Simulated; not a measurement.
# Sr2V2O6, r2SCAN +U: a self-consistent calculation at fixed positions

Program: an electronic-structure code (development build), plane waves with its own PAW datasets. The cell matches entry 1512117 of the Crystallography Open Database, at 1.038 times its volume per atom.

## Input

Lengths are in Å, energies in eV and positions fractional. Keys for the starting density, mixing and convergence are left out.

```yaml
crystal:
  lattice:
    - [3.88953798, 3.88953798, 0.0]
    - [0.0, 3.88953798, 3.88953798]
    - [3.88953798, 0.0, 3.88953798]
  atoms:
    - { symbol: Sr, position: [0.25, 0.25, 0.25], spin: 0.0 }
    - { symbol: Sr, position: [0.75, 0.75, 0.75], spin: 0.0 }
    - { symbol: V, position: [0.0, 0.0, 0.0], spin: 2.0 }
    - { symbol: V, position: [0.5, 0.5, 0.5], spin: 2.0 }
    - { symbol: O, position: [0.25, 0.75, 0.25], spin: 0.0 }
    - { symbol: O, position: [0.75, 0.25, 0.75], spin: 0.0 }
    - { symbol: O, position: [0.25, 0.25, 0.75], spin: 0.0 }
    - { symbol: O, position: [0.75, 0.75, 0.25], spin: 0.0 }
    - { symbol: O, position: [0.25, 0.75, 0.75], spin: 0.0 }
    - { symbol: O, position: [0.75, 0.25, 0.25], spin: 0.0 }
kpoints:
  mp_grid: { grid: [4, 4, 4], shift: [0.0, 0.0, 0.0] }
magnetization:
  spin_polarized: true
scf:
  occupations: { method: fermi_dirac }
hamiltonian:
  pseudopotentials: { kind: paw }
  xc: r2scan
  hubbard:
    projectors: all-electron-ortho-atomic
    sites: [{ species: V, l: d, u_eff: 2.5 }]
basis:
  ecutwfc: 500
```

## Result

- Free energy: -16366.0348 eV per cell, -1636.6035 eV per atom (its zero depends on the PAW datasets)
- Energy extrapolated to zero smearing: -16366.0301 eV per cell
- Valence electrons: 82
- k-points at the start of the run: 36 (the crystal's symmetry wasn't imposed)
- Spin: collinear
- Total spin moment of the cell: about 2.0 μB

Electrons near each atom are the smooth valence density's integral over a sphere (radii in Å: Sr 1.40, V 1.40, O 0.95). The spheres may overlap, only waves up to 11 Å⁻¹ are summed, and the values aren't ionic charges. The spin moments are the program's own, from other spheres that don't overlap.

| Atom | Electrons | Spin moment, μB |
|---|---|---|
| Sr 1 | 8.05 | 0.00 |
| Sr 2 | 8.05 | 0.00 |
| V 3 | 13.15 | 0.86 |
| V 4 | 13.15 | 0.86 |
| O 5 | 5.77 | -0.02 |
| O 6 | 5.77 | -0.02 |
| O 7 | 5.76 | -0.04 |
| O 8 | 5.76 | -0.04 |
| O 9 | 5.77 | -0.02 |
| O 10 | 5.77 | -0.02 |

Long-wave Fourier components of the smooth valence density, as its integral over the cell times exp(-iG·r), in electrons:

| h k l | d, Å | Re | Im |
|---|---|---|---|
| 0 1 1 | 3.889 | 17.2 | 0.00 |
| 1 0 1 | 3.889 | 17.2 | 0.00 |
| 1 1 0 | 3.889 | 17.2 | 0.00 |
| 0 1 -1 | 2.750 | 14.9 | 0.00 |
| 1 0 -1 | 2.750 | 15.0 | 0.00 |
| 1 1 2 | 2.750 | 14.9 | 0.00 |
| 1 2 1 | 2.750 | 14.9 | 0.00 |
| 1 -1 0 | 2.750 | 15.0 | 0.00 |
| 2 1 1 | 2.750 | 15.0 | 0.00 |
| 2 1 2 | 2.345 | -0.02 | 0.00 |
| 0 1 2 | 2.345 | -0.02 | 0.00 |
| 0 2 1 | 2.345 | 0.10 | 0.00 |
| 1 1 -1 | 2.345 | -0.07 | 0.00 |
| 1 2 0 | 2.345 | -0.02 | 0.00 |

This state isn't known to be the ground state.
